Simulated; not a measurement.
# GdRh3B, PBE: a self-consistent calculation at fixed positions

Program: an electronic-structure code (development build), plane waves with its own PAW datasets. The cell is a known structure type with other elements put in, at an estimated volume. It was generated, and needn't be a real material.

## Input

Lengths are in Å, energies in eV and positions fractional. Keys for the starting density, mixing and convergence are left out.

```yaml
crystal:
  lattice:
    - [4.157453, 0.0, 0.0]
    - [0.0, 4.157453, 0.0]
    - [0.0, 0.0, 4.157453]
  atoms:
    - { symbol: Gd, position: [0.0, 0.0, 0.0] }
    - { symbol: Rh, position: [0.0, 0.5, 0.5] }
    - { symbol: Rh, position: [0.5, 0.0, 0.5] }
    - { symbol: Rh, position: [0.5, 0.5, 0.0] }
    - { symbol: B, position: [0.5, 0.5, 0.5] }
kpoints:
  mp_grid: { grid: [4, 4, 4], shift: [0.5, 0.5, 0.5] }
magnetization:
  spin_polarized: false
scf:
  occupations: { method: fermi_dirac }
  lower_state_search: "off"
hamiltonian:
  pseudopotentials: { kind: paw }
  xc: pbe
basis:
  ecutwfc: 420
```

## Result

- Free energy: -28693.0153 eV per cell, -5738.6031 eV per atom (its zero depends on the PAW datasets)
- Energy extrapolated to zero smearing: -28692.5347 eV per cell
- Valence electrons: 72
- k-points at the start of the run: 4
- Spin: not polarised

Electrons near each atom are the smooth valence density's integral over a sphere (radii in Å: Gd 1.40, Rh 1.40, B 1.15). The spheres may overlap, only waves up to 11 Å⁻¹ are summed, and the values aren't ionic charges.

| Atom | Electrons |
|---|---|
| Gd 1 | 16.01 |
| Rh 2 | 16.52 |
| Rh 3 | 16.52 |
| Rh 4 | 16.52 |
| B 5 | 3.50 |

Long-wave Fourier components of the smooth valence density, as its integral over the cell times exp(-iG·r), in electrons:

| h k l | d, Å | Re | Im |
|---|---|---|---|
| 0 0 1 | 4.157 | -1.99 | 0.00 |
| 0 1 0 | 4.157 | -1.99 | 0.00 |
| 1 0 0 | 4.157 | -1.99 | 0.00 |
| 0 1 1 | 2.940 | 1.08 | 0.00 |
| 0 1 -1 | 2.940 | 1.08 | 0.00 |
| 1 0 1 | 2.940 | 1.08 | 0.00 |
| 1 0 -1 | 2.940 | 1.08 | 0.00 |
| 1 1 0 | 2.940 | 1.08 | 0.00 |
| 1 -1 0 | 2.940 | 1.08 | 0.00 |
| 1 1 1 | 2.400 | 33.1 | 0.00 |
| 1 1 -1 | 2.400 | 33.1 | 0.00 |
| 1 -1 1 | 2.400 | 33.1 | 0.00 |
| 1 -1 -1 | 2.400 | 33.1 | 0.00 |
| 0 0 2 | 2.079 | 28.7 | 0.00 |

This state isn't known to be the ground state.
